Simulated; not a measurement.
# P6Sn2, PBE: a self-consistent calculation at fixed positions

Program: an electronic-structure code (development build), plane waves with its own PAW datasets. The cell is strained, with displaced atoms. It was generated, and needn't be a real material.

## Input

Lengths are in Å, energies in eV and positions fractional. Keys for the starting density, mixing and convergence are left out.

```yaml
crystal:
  lattice:
    - [3.755383, 2.19172, 3.685394]
    - [-3.694749, 2.101125, 3.676625]
    - [-0.04814, -4.284668, 3.676039]
  atoms:
    - { symbol: P, position: [0.767557, 0.215796, 0.733146] }
    - { symbol: P, position: [0.785436, 0.819455, 0.248072] }
    - { symbol: P, position: [0.247853, 0.758281, 0.820327] }
    - { symbol: P, position: [0.20982, 0.740896, 0.186565] }
    - { symbol: P, position: [0.730305, 0.232709, 0.175313] }
    - { symbol: P, position: [0.199131, 0.207188, 0.78529] }
    - { symbol: Sn, position: [0.220939, 0.26027, 0.294193] }
    - { symbol: Sn, position: [0.705642, 0.721723, 0.782596] }
kpoints:
  mp_grid: { grid: [3, 3, 3], shift: [0.5, 0.5, 0.5] }
magnetization:
  spin_polarized: false
scf:
  occupations: { method: fermi_dirac }
  lower_state_search: "off"
hamiltonian:
  pseudopotentials: { kind: paw }
  xc: pbe
basis:
  ecutwfc: 420
```

## Result

- Free energy: -16581.1764 eV per cell, -2072.6470 eV per atom (its zero depends on the PAW datasets)
- Energy extrapolated to zero smearing: -16581.1322 eV per cell
- Valence electrons: 58
- k-points at the start of the run: 14
- Spin: not polarised

Electrons near each atom are the smooth valence density's integral over a sphere (radii in Å: P 1.39, Sn 1.40). The spheres may overlap, only waves up to 11 Å⁻¹ are summed, and the values aren't ionic charges.

| Atom | Electrons |
|---|---|
| P 1 | 4.25 |
| P 2 | 4.41 |
| P 3 | 4.69 |
| P 4 | 4.71 |
| P 5 | 4.37 |
| P 6 | 4.26 |
| Sn 7 | 12.12 |
| Sn 8 | 12.14 |

Long-wave Fourier components of the smooth valence density, as its integral over the cell times exp(-iG·r), in electrons:

| h k l | d, Å | Re | Im |
|---|---|---|---|
| 1 0 0 | 5.617 | 1.81 | -0.07 |
| 0 0 1 | 5.552 | 4.28 | 0.39 |
| 0 1 0 | 5.520 | 0.89 | -0.27 |
| 0 1 1 | 4.205 | -13.8 | 4.64 |
| 1 1 0 | 4.191 | -12.6 | -3.76 |
| 1 0 1 | 4.176 | -14.7 | -1.44 |
| 1 0 -1 | 3.755 | 12.7 | 6.75 |
| 1 -1 0 | 3.724 | 13.7 | 4.05 |
| 1 1 1 | 3.679 | 10.1 | 0.71 |
| 0 1 -1 | 3.677 | 13.4 | 6.07 |
| 1 -1 -1 | 3.122 | -2.97 | -0.87 |
| 1 1 -1 | 3.088 | -3.06 | -1.16 |
| 1 -1 1 | 3.065 | -1.68 | -0.34 |
| 2 0 0 | 2.808 | -21.9 | -7.79 |

This state isn't known to be the ground state.
